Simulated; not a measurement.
# F6NiNa2, PBE: a self-consistent calculation at fixed positions

Program: an electronic-structure code (development build), plane waves with its own PAW datasets. The cell is a known structure type with other elements put in, then strained and with its atoms displaced. It was generated, and needn't be a real material.

## Input

Lengths are in Å, energies in eV and positions fractional. Keys for the starting density, mixing and convergence are left out.

```yaml
crystal:
  lattice:
    - [-0.026303, 3.753552, 3.698355]
    - [3.82616, -0.127396, 3.799448]
    - [3.707044, 3.735529, -0.00828]
  atoms:
    - { symbol: F, position: [0.793561, 0.229642, 0.193612] }
    - { symbol: F, position: [0.166475, 0.779369, 0.223582] }
    - { symbol: F, position: [0.162563, 0.820145, 0.789194] }
    - { symbol: F, position: [0.800478, 0.216999, 0.78343] }
    - { symbol: F, position: [0.2463, 0.177441, 0.782199] }
    - { symbol: F, position: [0.80459, 0.753604, 0.217565] }
    - { symbol: Ni, position: [0.030488, 0.991413, 0.996609] }
    - { symbol: Na, position: [0.249263, 0.275454, 0.222056] }
    - { symbol: Na, position: [0.758179, 0.767949, 0.752577] }
kpoints:
  mp_grid: { grid: [4, 4, 4], shift: [0.0, 0.5, 0.0] }
magnetization:
  spin_polarized: false
scf:
  occupations: { method: fermi_dirac, width: 0.0705 }
  lower_state_search: "off"
hamiltonian:
  pseudopotentials: { kind: paw }
  xc: pbe
basis:
  ecutwfc: 420
```

## Result

- Free energy: -13656.5784 eV per cell, -1517.3976 eV per atom (its zero depends on the PAW datasets)
- Energy extrapolated to zero smearing: -13656.5784 eV per cell
- Valence electrons: 78
- k-points at the start of the run: 32
- Spin: not polarised

Electrons near each atom are the smooth valence density's integral over a sphere (radii in Å: F 0.96, Ni 1.38, Na 1.40). The spheres may overlap, only waves up to 11 Å⁻¹ are summed, and the values aren't ionic charges.

| Atom | Electrons |
|---|---|
| F 1 | 6.83 |
| F 2 | 7.25 |
| F 3 | 7.13 |
| F 4 | 6.81 |
| F 5 | 6.99 |
| F 6 | 6.77 |
| Ni 7 | 25.68 |
| Na 8 | 8.17 |
| Na 9 | 8.19 |

Long-wave Fourier components of the smooth valence density, as the integral over the cell of the density times exp(-iG·r), in electrons:

| h k l | d, Å | Re | Im |
|---|---|---|---|
| 0 1 0 | 4.498 | 23.8 | 0.93 |
| 1 0 0 | 4.341 | 27.6 | -1.85 |
| 0 0 1 | 4.314 | 25.1 | 0.55 |
| 1 1 1 | 4.302 | 23.3 | -0.85 |
| 1 0 1 | 3.805 | 13.9 | -3.70 |
| 0 1 1 | 3.777 | 14.0 | 5.41 |
| 1 1 0 | 3.751 | 12.8 | 0.79 |
| 1 -1 0 | 2.733 | 18.4 | -8.51 |
| 0 1 -1 | 2.710 | 16.3 | -6.81 |
| 1 2 1 | 2.694 | 16.8 | -3.88 |
| 2 1 1 | 2.634 | 17.9 | -3.75 |
| 1 1 2 | 2.631 | 17.4 | -2.01 |
| 1 0 -1 | 2.630 | 17.4 | -1.82 |
| 1 -1 1 | 2.338 | 11.9 | -2.36 |

This state isn't known to be the ground state. Spin polarisation was switched off, and a magnetic state may lie much lower.
